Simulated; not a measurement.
# Yb6OSb2, r2SCAN: a self-consistent calculation at fixed positions

Program: an electronic-structure code (development build), plane waves with its own PAW datasets. The cell is a known structure type with other elements put in, then strained and with its atoms displaced. It was generated, and needn't be a real material.

## Input

Lengths are in Å, energies in eV and positions fractional. Keys for the starting density, mixing and convergence are left out.

```yaml
crystal:
  lattice:
    - [3.685967, 6.613255, 0.012031]
    - [-3.706094, 6.624875, -0.09912]
    - [0.059715, -0.027013, 4.116896]
  atoms:
    - { symbol: Yb, position: [0.241566, 0.759509, 0.999401] }
    - { symbol: Yb, position: [0.750425, 0.012088, 0.002843] }
    - { symbol: Yb, position: [0.012284, 0.241907, 0.016785] }
    - { symbol: O, position: [0.006225, 0.989764, 0.495113] }
    - { symbol: Yb, position: [0.596942, 0.404645, 0.515283] }
    - { symbol: Yb, position: [0.391459, 0.995191, 0.503134] }
    - { symbol: Yb, position: [0.00108, 0.603753, 0.508528] }
    - { symbol: Sb, position: [0.333412, 0.333566, 0.010553] }
    - { symbol: Sb, position: [0.666399, 0.673887, 0.001712] }
kpoints:
  mp_grid: { grid: [3, 3, 5], shift: [0.0, 0.0, 0.0] }
magnetization:
  spin_polarized: false
scf:
  occupations: { method: fermi_dirac, width: 0.0366 }
  lower_state_search: standard
hamiltonian:
  pseudopotentials: { kind: paw }
  xc: r2scan
basis:
  ecutwfc: 500
```

## Result

- Free energy: -96406.0368 eV per cell, -10711.7819 eV per atom (its zero depends on the PAW datasets)
- Energy extrapolated to zero smearing: -96406.0175 eV per cell
- Valence electrons: 180
- k-points at the start of the run: 23
- Spin: not polarised

Electrons near each atom are the smooth valence density's integral over a sphere (radii in Å: Yb 1.40, O 0.95, Sb 1.40). The spheres may overlap, only waves up to 11 Å⁻¹ are summed, and the values aren't ionic charges.

| Atom | Electrons |
|---|---|
| Yb 1 | 22.24 |
| Yb 2 | 22.24 |
| Yb 3 | 22.24 |
| O 4 | 5.51 |
| Yb 5 | 22.15 |
| Yb 6 | 22.17 |
| Yb 7 | 22.15 |
| Sb 8 | 13.49 |
| Sb 9 | 13.45 |

Long-wave Fourier components of the smooth valence density, as its integral over the cell times exp(-iG·r), in electrons:

| h k l | d, Å | Re | Im |
|---|---|---|---|
| 1 1 0 | 6.619 | 2.83 | -0.88 |
| 0 1 0 | 6.460 | 3.43 | 0.58 |
| 1 0 0 | 6.445 | 2.24 | -3.30 |
| 0 0 1 | 4.115 | 17.0 | -0.07 |
| 1 2 0 | 3.793 | -12.6 | -4.83 |
| 2 1 0 | 3.784 | -19.8 | 4.36 |
| 1 -1 0 | 3.695 | -14.2 | -4.79 |
| 0 1 -1 | 3.523 | 18.4 | -0.67 |
| 1 1 -1 | 3.515 | 14.8 | -0.05 |
| 1 0 1 | 3.499 | 13.3 | -2.29 |
| 1 1 1 | 3.474 | 11.9 | 1.96 |
| 1 0 -1 | 3.438 | 15.2 | 2.40 |
| 0 1 1 | 3.421 | 14.1 | -4.64 |
| 2 2 0 | 3.309 | 2.93 | 4.09 |

This state isn't known to be the ground state.
